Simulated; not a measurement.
# O3PbTi, PBE0: a self-consistent calculation at fixed positions

Program: an electronic-structure code (development build), plane waves with its own PAW datasets. The cell is strained, with displaced atoms. It was generated, and needn't be a real material.

## Input

Lengths are in Å, energies in eV and positions fractional. Keys for the starting density, mixing and convergence are left out.

```yaml
crystal:
  lattice:
    - [3.86305915, -0.03708512, -0.09650576]
    - [-0.03708512, 3.95616241, -0.00249552]
    - [-0.10221369, -0.00264312, 4.00733387]
  atoms:
    - { symbol: O, position: [0.51986926, 0.99394646, 0.60892774] }
    - { symbol: O, position: [0.00746713, 0.50967073, 0.62019372] }
    - { symbol: O, position: [0.49972492, 0.49387681, 0.13340878] }
    - { symbol: Pb, position: [0.98988346, 0.98237542, 0.02781153] }
    - { symbol: Ti, position: [0.5083226, 0.51577408, 0.50485795], spin: 1.0 }
kpoints:
  mp_grid: { grid: [3, 3, 3], shift: [0, 0, 0] }
magnetization:
  spin_polarized: true
scf:
  occupations: { method: fermi_dirac }
hamiltonian:
  pseudopotentials: { kind: paw }
  xc: pbe0
basis:
  ecutwfc: 420
```

## Result

The hybrid ran on the mesh above. Its free energy and density were then corrected to a 5×5×5 mesh, by adding the change that a PBE run showed between the two meshes.

- Free energy: -16110.8530 eV per cell, -3222.1706 eV per atom (its zero depends on the PAW datasets)
- Valence electrons: 44
- k-points at the start of the run: 14
- Spin: collinear, with every site's spin moment under 0.01 μB

Electrons near each atom are the smooth valence density's integral over a sphere (radii in Å: O 0.95, Pb 1.40, Ti 1.40). The spheres may overlap, only waves up to 11 Å⁻¹ are summed, and the values aren't ionic charges.

| Atom | Electrons |
|---|---|
| O 1 | 5.74 |
| O 2 | 5.75 |
| O 3 | 6.07 |
| Pb 4 | 11.81 |
| Ti 5 | 13.18 |

Long-wave Fourier components of the smooth valence density, as the integral over the cell of the density times exp(-iG·r), in electrons:

| h k l | d, Å | Re | Im |
|---|---|---|---|
| 0 0 1 | 4.003 | -3.80 | 1.63 |
| 0 1 0 | 3.956 | -4.34 | 2.20 |
| 1 0 0 | 3.859 | -4.30 | 1.40 |
| 1 0 -1 | 2.851 | 11.2 | -2.27 |
| 0 1 -1 | 2.817 | 10.8 | -1.92 |
| 0 1 1 | 2.811 | 10.2 | 1.19 |
| 1 -1 0 | 2.789 | 9.37 | 0.48 |
| 1 1 0 | 2.736 | 9.01 | 1.13 |
| 1 0 1 | 2.711 | 10.4 | 1.77 |
| 1 -1 -1 | 2.327 | 8.15 | 7.37 |
| 1 1 -1 | 2.299 | 7.67 | 9.65 |
| 1 -1 1 | 2.252 | 6.78 | -9.11 |
| 1 1 1 | 2.221 | 6.97 | -6.68 |
| 0 0 2 | 2.002 | 9.17 | -10.9 |

This state isn't known to be the ground state. A hybrid can settle in a wrong state on a partly filled d or f shell, so these values are doubtful.
